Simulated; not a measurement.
# LaGe2Co2, a composed functional: a self-consistent calculation at fixed positions

Program: an electronic-structure code (development build), plane waves with its own PAW datasets. The cell is a known structure type with other elements put in, then strained and with its atoms displaced. It was generated, and needn't be a real material.

## Input

Lengths are in Å, energies in eV and positions fractional. Keys for the starting density, mixing and convergence are left out.

```yaml
crystal:
  lattice:
    - [-0.000924, 4.052356, -0.000266]
    - [4.048594, -0.000924, 0.000405]
    - [2.023326, 2.02605, -5.083279]
  atoms:
    - { symbol: La, position: [0.951894, 0.914552, 0.026269] }
    - { symbol: Ge, position: [0.378921, 0.423986, 0.230755] }
    - { symbol: Ge, position: [0.598429, 0.621809, 0.74601] }
    - { symbol: Co, position: [0.751611, 0.215218, 0.467704] }
    - { symbol: Co, position: [0.303107, 0.736178, 0.492614] }
kpoints:
  mp_grid: { grid: [5, 5, 4], shift: [0.0, 0.0, 0.0] }
magnetization:
  spin_polarized: false
scf:
  occupations: { method: tetrahedron }
  lower_state_search: "off"
hamiltonian:
  pseudopotentials: { kind: paw }
  xc: { exchange: rpw86, correlation: none }
basis:
  ecutwfc: 420
```

## Result

- Free energy: -25023.9312 eV per cell, -5004.7862 eV per atom (its zero depends on the PAW datasets)
- Valence electrons: 73
- k-points at the start of the run: 51
- Spin: not polarised

Electrons near each atom are the smooth valence density's integral over a sphere (radii in Å: La 1.40, Ge 1.40, Co 1.39). The spheres may overlap, only waves up to 11 Å⁻¹ are summed, and the values aren't ionic charges.

| Atom | Electrons |
|---|---|
| La 1 | 8.36 |
| Ge 2 | 13.55 |
| Ge 3 | 13.48 |
| Co 4 | 16.86 |
| Co 5 | 17.02 |

Long-wave Fourier components of the smooth valence density, as the integral over the cell of the density times exp(-iG·r), in electrons:

| h k l | d, Å | Re | Im |
|---|---|---|---|
| 0 0 1 | 5.083 | -21.6 | -4.93 |
| 1 0 1 | 3.764 | -2.27 | -1.63 |
| 1 0 0 | 3.764 | -15.9 | 1.27 |
| 0 1 0 | 3.762 | -10.9 | 5.72 |
| 0 1 1 | 3.761 | -12.1 | 1.93 |
| 1 -1 0 | 2.865 | -1.29 | 11.1 |
| 1 1 1 | 2.864 | -2.09 | -0.20 |
| 1 0 2 | 2.600 | 7.99 | 2.07 |
| 1 0 -1 | 2.599 | 15.2 | 0.78 |
| 0 1 -1 | 2.599 | 12.0 | -0.12 |
| 0 1 2 | 2.598 | 21.1 | 2.70 |
| 0 0 2 | 2.542 | 7.21 | 2.09 |
| 1 -1 1 | 2.496 | 26.4 | -4.96 |
| 1 -1 -1 | 2.495 | 22.8 | -10.1 |

This state isn't known to be the ground state. Spin polarisation was switched off, and a magnetic state may lie much lower.
